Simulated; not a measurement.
# Br4S4Sb4, PBE: a self-consistent calculation at fixed positions

Program: an electronic-structure code (development build), plane waves with its own PAW datasets. The cell is strained, with displaced atoms. It was generated, and needn't be a real material.

## Input

Lengths are in Å, energies in eV and positions fractional. Keys for the starting density, mixing and convergence are left out.

```yaml
crystal:
  lattice:
    - [8.21487, -0.055942, -0.117198]
    - [-0.066354, 9.735638, -0.042856]
    - [-0.056378, -0.017381, 3.976348]
  atoms:
    - { symbol: Br, position: [0.509593, 0.832593, 0.28581] }
    - { symbol: Br, position: [0.51834, 0.161771, 0.721021] }
    - { symbol: Br, position: [0.046592, 0.647243, 0.166745] }
    - { symbol: Br, position: [0.021878, 0.340055, 0.754418] }
    - { symbol: S, position: [0.846808, 0.046611, 0.214704] }
    - { symbol: S, position: [0.175611, 0.970974, 0.64039] }
    - { symbol: S, position: [0.320341, 0.450257, 0.226488] }
    - { symbol: S, position: [0.650506, 0.538735, 0.698378] }
    - { symbol: Sb, position: [0.145352, 0.167488, 0.269314] }
    - { symbol: Sb, position: [0.878511, 0.871587, 0.814966] }
    - { symbol: Sb, position: [0.589786, 0.345941, 0.244972] }
    - { symbol: Sb, position: [0.390879, 0.626796, 0.751203] }
kpoints:
  mp_grid: { grid: [3, 2, 5], shift: [0.0, 0.5, 0.5] }
magnetization:
  spin_polarized: false
scf:
  occupations: { method: fermi_dirac }
  lower_state_search: "off"
hamiltonian:
  pseudopotentials: { kind: paw }
  xc: pbe
basis:
  ecutwfc: 420
```

## Result

- Free energy: -40682.1107 eV per cell, -3390.1759 eV per atom (its zero depends on the PAW datasets)
- Energy extrapolated to zero smearing: -40682.1103 eV per cell
- Valence electrons: 112
- k-points at the start of the run: 15
- Spin: not polarised

Electrons near each atom are the smooth valence density's integral over a sphere (radii in Å: Br 1.40, S 1.32, Sb 1.40). The spheres may overlap, only waves up to 11 Å⁻¹ are summed, and the values aren't ionic charges.

| Atom | Electrons |
|---|---|
| Br 1 | 6.01 |
| Br 2 | 6.08 |
| Br 3 | 6.01 |
| Br 4 | 6.06 |
| S 5 | 5.32 |
| S 6 | 5.24 |
| S 7 | 5.35 |
| S 8 | 5.38 |
| Sb 9 | 12.90 |
| Sb 10 | 12.90 |
| Sb 11 | 12.97 |
| Sb 12 | 12.98 |

Long-wave Fourier components of the smooth valence density, as its integral over the cell times exp(-iG·r), in electrons:

| h k l | d, Å | Re | Im |
|---|---|---|---|
| 0 1 0 | 9.735 | -1.75 | -4.60 |
| 1 0 0 | 8.212 | -4.03 | -5.18 |
| 1 -1 0 | 6.320 | 24.2 | 3.93 |
| 1 1 0 | 6.234 | 17.8 | 5.32 |
| 0 2 0 | 4.867 | -3.98 | 0.03 |
| 1 -2 0 | 4.213 | 22.2 | 0.44 |
| 1 2 0 | 4.162 | -20.0 | 3.05 |
| 2 0 0 | 4.106 | 13.5 | -4.20 |
| 0 0 1 | 3.975 | 1.66 | -1.08 |
| 2 -1 0 | 3.802 | 22.3 | 2.23 |
| 2 1 0 | 3.765 | -32.3 | 3.04 |
| 0 1 -1 | 3.692 | 20.9 | 4.30 |
| 0 1 1 | 3.668 | -22.7 | 3.54 |
| 1 0 -1 | 3.619 | 8.84 | 3.57 |

This state isn't known to be the ground state.
